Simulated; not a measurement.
# Ba2Pd4Sn4, r2SCAN: a self-consistent calculation at fixed positions

Program: an electronic-structure code (development build), plane waves with its own PAW datasets. The cell is a known structure type with other elements put in, then strained and with its atoms displaced. It was generated, and needn't be a real material.

## Input

Lengths are in Å, energies in eV and positions fractional. Keys for the starting density, mixing and convergence are left out.

```yaml
crystal:
  lattice:
    - [4.684554, 0.077617, 0.157465]
    - [0.077617, 4.662795, 0.079798]
    - [0.368344, 0.186663, 11.084188]
  atoms:
    - { symbol: Ba, position: [0.213537, 0.272317, 0.757166] }
    - { symbol: Ba, position: [0.730661, 0.734756, 0.277546] }
    - { symbol: Pd, position: [0.258758, 0.267878, 0.120832] }
    - { symbol: Pd, position: [0.706656, 0.739561, 0.861364] }
    - { symbol: Pd, position: [0.683852, 0.338343, 0.466761] }
    - { symbol: Pd, position: [0.320381, 0.78972, 0.487997] }
    - { symbol: Sn, position: [0.209249, 0.174648, 0.353724] }
    - { symbol: Sn, position: [0.732523, 0.774808, 0.624067] }
    - { symbol: Sn, position: [0.746924, 0.263778, 0.029814] }
    - { symbol: Sn, position: [0.185452, 0.785988, 0.016085] }
kpoints:
  mp_grid: { grid: [4, 4, 2], shift: [0.5, 0.0, 0.5] }
magnetization:
  spin_polarized: false
scf:
  occupations: { method: fermi_dirac }
  lower_state_search: "off"
hamiltonian:
  pseudopotentials: { kind: paw }
  xc: r2scan
basis:
  ecutwfc: 500
```

## Result

- Free energy: -64031.2977 eV per cell, -6403.1298 eV per atom (its zero depends on the PAW datasets)
- Energy extrapolated to zero smearing: -64031.2014 eV per cell
- Valence electrons: 148
- k-points at the start of the run: 16
- Spin: not polarised

Electrons near each atom are the smooth valence density's integral over a sphere (radii in Å: Ba 1.40, Pd 1.40, Sn 1.40). The spheres may overlap, only waves up to 11 Å⁻¹ are summed, and the values aren't ionic charges.

| Atom | Electrons |
|---|---|
| Ba 1 | 7.37 |
| Ba 2 | 7.51 |
| Pd 3 | 17.61 |
| Pd 4 | 17.28 |
| Pd 5 | 17.37 |
| Pd 6 | 17.53 |
| Sn 7 | 12.51 |
| Sn 8 | 12.34 |
| Sn 9 | 12.38 |
| Sn 10 | 12.32 |

Long-wave Fourier components of the smooth valence density, as its integral over the cell times exp(-iG·r), in electrons:

| h k l | d, Å | Re | Im |
|---|---|---|---|
| 0 0 1 | 11.061 | -2.92 | -8.53 |
| 0 0 2 | 5.531 | 33.9 | 4.60 |
| 1 0 0 | 4.675 | -11.0 | 0.98 |
| 0 1 0 | 4.659 | -0.13 | 2.79 |
| 1 0 1 | 4.412 | -10.1 | -5.31 |
| 0 1 1 | 4.344 | -27.5 | -7.40 |
| 0 1 -1 | 4.245 | 26.5 | -4.81 |
| 1 0 -1 | 4.208 | 34.1 | -1.06 |
| 1 0 2 | 3.692 | -18.1 | -4.04 |
| 0 0 3 | 3.687 | -10.1 | -19.5 |
| 0 1 2 | 3.621 | -10.8 | 2.83 |
| 0 1 -2 | 3.508 | 7.02 | 1.54 |
| 1 0 -2 | 3.460 | 2.68 | 2.46 |
| 1 1 0 | 3.353 | -8.06 | -17.8 |

This state isn't known to be the ground state.
